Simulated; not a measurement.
# Cs2InAgCl6, r2SCAN: a self-consistent calculation at fixed positions

Program: an electronic-structure code (development build), plane waves with its own PAW datasets. The cell is disordered. It was generated, and needn't be a real material.

## Input

Lengths are in Å, energies in eV and positions fractional. Keys for the starting density, mixing and convergence are left out.

```yaml
crystal:
  lattice:
    - [6.36662, 0.413358, -1.181685]
    - [0.767751, 7.113858, -0.509586]
    - [0.491784, 0.334613, 7.014917]
  atoms:
    - { symbol: Cs, position: [0.724226, 0.637503, 0.472936] }
    - { symbol: Cs, position: [0.062571, 0.387847, 0.01479] }
    - { symbol: In, position: [0.744918, 0.128117, 0.637408] }
    - { symbol: Ag, position: [0.631002, 0.824179, 0.961078] }
    - { symbol: Cl, position: [0.179047, 0.158947, 0.602823] }
    - { symbol: Cl, position: [0.194905, 0.801105, 0.608601] }
    - { symbol: Cl, position: [0.017799, 0.016396, 0.308646] }
    - { symbol: Cl, position: [0.510227, 0.43009, 0.818615] }
    - { symbol: Cl, position: [0.2832, 0.781819, 0.151121] }
    - { symbol: Cl, position: [0.604615, 0.258177, 0.139334] }
kpoints:
  mp_grid: { grid: [3, 3, 3], shift: [0.0, 0.5, 0.5] }
magnetization:
  spin_polarized: false
scf:
  occupations: { method: fermi_dirac, width: 0.145 }
  lower_state_search: "off"
hamiltonian:
  pseudopotentials: { kind: paw }
  xc: r2scan
total_charge: -1
basis:
  ecutwfc: 500
```

## Result

- Free energy: -31090.5801 eV per cell, -3109.0580 eV per atom (its zero depends on the PAW datasets)
- Energy extrapolated to zero smearing: -31090.4067 eV per cell
- Valence electrons: 93
- k-points at the start of the run: 14
- Spin: not polarised

Electrons near each atom are the smooth valence density's integral over a sphere (radii in Å: Cs 1.40, In 1.40, Ag 1.40, Cl 1.28). The spheres may overlap, only waves up to 11 Å⁻¹ are summed, and the values aren't ionic charges.

| Atom | Electrons |
|---|---|
| Cs 1 | 6.70 |
| Cs 2 | 6.70 |
| In 3 | 11.24 |
| Ag 4 | 17.77 |
| Cl 5 | 6.23 |
| Cl 6 | 6.21 |
| Cl 7 | 6.21 |
| Cl 8 | 6.21 |
| Cl 9 | 6.19 |
| Cl 10 | 6.20 |

Long-wave Fourier components of the smooth valence density, as its integral over the cell times exp(-iG·r), in electrons:

| h k l | d, Å | Re | Im |
|---|---|---|---|
| 0 1 0 | 7.055 | 12.7 | 5.40 |
| 0 0 1 | 6.997 | 7.74 | 8.72 |
| 1 0 0 | 6.343 | -8.38 | 13.7 |
| 1 1 0 | 5.207 | 4.68 | -5.01 |
| 0 1 1 | 4.978 | -1.92 | 9.88 |
| 1 0 -1 | 4.977 | -9.21 | 10.9 |
| 0 1 -1 | 4.958 | -9.18 | 8.48 |
| 1 0 1 | 4.464 | -20.9 | -1.35 |
| 1 1 -1 | 4.362 | -13.1 | 2.04 |
| 1 -1 0 | 4.343 | 2.83 | 12.4 |
| 1 1 1 | 4.014 | -20.0 | -3.36 |
| 1 -1 -1 | 3.824 | 4.89 | 13.3 |
| 1 -1 1 | 3.569 | -7.56 | 15.2 |
| 0 2 0 | 3.527 | -15.3 | 5.90 |

This state isn't known to be the ground state.
